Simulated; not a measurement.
# C2H4Cl4, a composed functional: a self-consistent calculation at fixed positions

Program: an electronic-structure code (development build), plane waves with its own PAW datasets. The cell is a known structure type with other elements put in, then strained and with its atoms displaced. It was generated, and needn't be a real material.

## Input

Lengths are in Å, energies in eV and positions fractional. Keys for the starting density, mixing and convergence are left out.

```yaml
crystal:
  lattice:
    - [7.309646, -0.08762, -0.176986]
    - [-0.0537, 4.630855, 0.172927]
    - [-1.818876, 0.21915, 4.990284]
  atoms:
    - { symbol: C, position: [0.191414, 0.8572, 0.357179] }
    - { symbol: C, position: [0.809864, 0.356782, 0.643562] }
    - { symbol: H, position: [0.147961, 0.616682, 0.288045] }
    - { symbol: H, position: [0.853475, 0.113161, 0.706374] }
    - { symbol: H, position: [0.263942, 0.898417, 0.566927] }
    - { symbol: H, position: [0.735631, 0.389564, 0.43287] }
    - { symbol: Cl, position: [0.371594, 0.998881, 0.160286] }
    - { symbol: Cl, position: [0.63525, 0.506744, 0.821025] }
    - { symbol: Cl, position: [0.022932, 0.0399, 0.271812] }
    - { symbol: Cl, position: [0.982396, 0.541267, 0.743253] }
kpoints:
  mp_grid: { grid: [3, 4, 4], shift: [0.0, 0.0, 0.0] }
magnetization:
  spin_polarized: false
scf:
  occupations: { method: fermi_dirac }
  lower_state_search: "off"
hamiltonian:
  pseudopotentials: { kind: paw }
  xc:
    exchange: { pbe: { weight: 1.0, kappa: 1.267, mu: 0.1848 } }
    correlation: pbe
basis:
  ecutwfc: 420
```

## Result

- Free energy: -4856.9779 eV per cell, -485.6978 eV per atom (its zero depends on the PAW datasets)
- Energy extrapolated to zero smearing: -4856.9779 eV per cell
- Valence electrons: 40
- k-points at the start of the run: 26
- Spin: not polarised

Electrons near each atom are the smooth valence density's integral over a sphere (radii in Å: C 1.06, H 0.66, Cl 1.28). The spheres may overlap, only waves up to 11 Å⁻¹ are summed, and the values aren't ionic charges.

| Atom | Electrons |
|---|---|
| C 1 | 4.79 |
| C 2 | 4.74 |
| H 3 | 0.75 |
| H 4 | 0.78 |
| H 5 | 0.89 |
| H 6 | 0.93 |
| Cl 7 | 6.18 |
| Cl 8 | 6.19 |
| Cl 9 | 7.00 |
| Cl 10 | 6.91 |

Long-wave Fourier components of the smooth valence density, as its integral over the cell times exp(-iG·r), in electrons:

| h k l | d, Å | Re | Im |
|---|---|---|---|
| 1 0 0 | 6.807 | 7.10 | -0.05 |
| 1 0 -1 | 4.942 | 7.60 | -0.32 |
| 0 0 1 | 4.934 | -1.59 | 0.36 |
| 0 1 0 | 4.619 | 0.05 | 0.28 |
| 1 1 0 | 3.832 | 5.12 | -11.4 |
| 1 -1 0 | 3.813 | -5.43 | -11.1 |
| 0 1 1 | 3.509 | 1.61 | -16.3 |
| 1 -1 -1 | 3.505 | 2.33 | 2.92 |
| 2 0 -1 | 3.451 | 1.49 | 0.78 |
| 1 0 1 | 3.443 | -15.3 | -0.14 |
| 2 0 0 | 3.404 | 1.63 | -0.17 |
| 1 1 -1 | 3.258 | -3.89 | 3.13 |
| 0 1 -1 | 3.250 | -1.54 | 15.3 |
| 1 1 1 | 2.838 | -3.42 | -2.69 |

This state isn't known to be the ground state.
